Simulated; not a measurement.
# AlLiGe, a composed functional: a self-consistent calculation at fixed positions

Program: an electronic-structure code (development build), plane waves with its own PAW datasets. The cell is a known structure type with other elements put in, then strained and with its atoms displaced. It was generated, and needn't be a real material.

## Input

Lengths are in Å, energies in eV and positions fractional. Keys for the starting density, mixing and convergence are left out.

```yaml
crystal:
  lattice:
    - [-0.061479, 2.957423, 2.921226]
    - [3.026865, -0.073141, 2.932888]
    - [3.029893, 2.972113, -0.076169]
  atoms:
    - { symbol: Al, position: [0.980681, 0.946571, 0.009634] }
    - { symbol: Li, position: [0.513473, 0.481129, 0.493822] }
    - { symbol: Ge, position: [0.227815, 0.277685, 0.270105] }
kpoints:
  mp_grid: { grid: [5, 5, 5], shift: [0.5, 0.5, 0.5] }
magnetization:
  spin_polarized: false
scf:
  occupations: { method: fermi_dirac, width: 0.0131 }
  lower_state_search: "off"
hamiltonian:
  pseudopotentials: { kind: paw }
  xc:
    exchange: { pbe: { weight: 1.0, kappa: 1.298, mu: 0.1938 } }
    correlation: lyp
basis:
  ecutwfc: 420
```

## Result

- Free energy: -5027.6013 eV per cell, -1675.8671 eV per atom (its zero depends on the PAW datasets)
- Energy extrapolated to zero smearing: -5027.6013 eV per cell
- Valence electrons: 20
- k-points at the start of the run: 63
- Spin: not polarised

Electrons near each atom are the smooth valence density's integral over a sphere (radii in Å: Al 1.40, Li 1.40, Ge 1.40). The spheres may overlap, only waves up to 11 Å⁻¹ are summed, and the values aren't ionic charges.

| Atom | Electrons |
|---|---|
| Al 1 | 2.05 |
| Li 2 | 2.91 |
| Ge 3 | 13.22 |

Long-wave Fourier components of the smooth valence density, as the integral over the cell of the density times exp(-iG·r), in electrons:

| h k l | d, Å | Re | Im |
|---|---|---|---|
| 0 0 1 | 3.510 | -2.50 | -10.7 |
| 0 1 0 | 3.504 | -3.04 | -10.5 |
| 1 0 0 | 3.484 | 0.32 | -10.2 |
| 1 1 1 | 3.392 | 0.40 | 10.4 |
| 0 1 1 | 3.058 | -7.05 | 3.38 |
| 1 0 1 | 3.000 | -7.41 | -0.19 |
| 1 1 0 | 2.964 | -7.41 | 0.60 |
| 1 -1 0 | 2.163 | 8.73 | 2.06 |
| 1 0 -1 | 2.152 | 8.88 | 1.81 |
| 0 1 -1 | 2.140 | 9.05 | -0.28 |
| 1 1 2 | 2.121 | 8.77 | -1.99 |
| 1 2 1 | 2.105 | 8.56 | -2.23 |
| 2 1 1 | 2.078 | 8.91 | -0.20 |
| 1 -1 -1 | 1.852 | -4.49 | 6.39 |

This state isn't known to be the ground state.
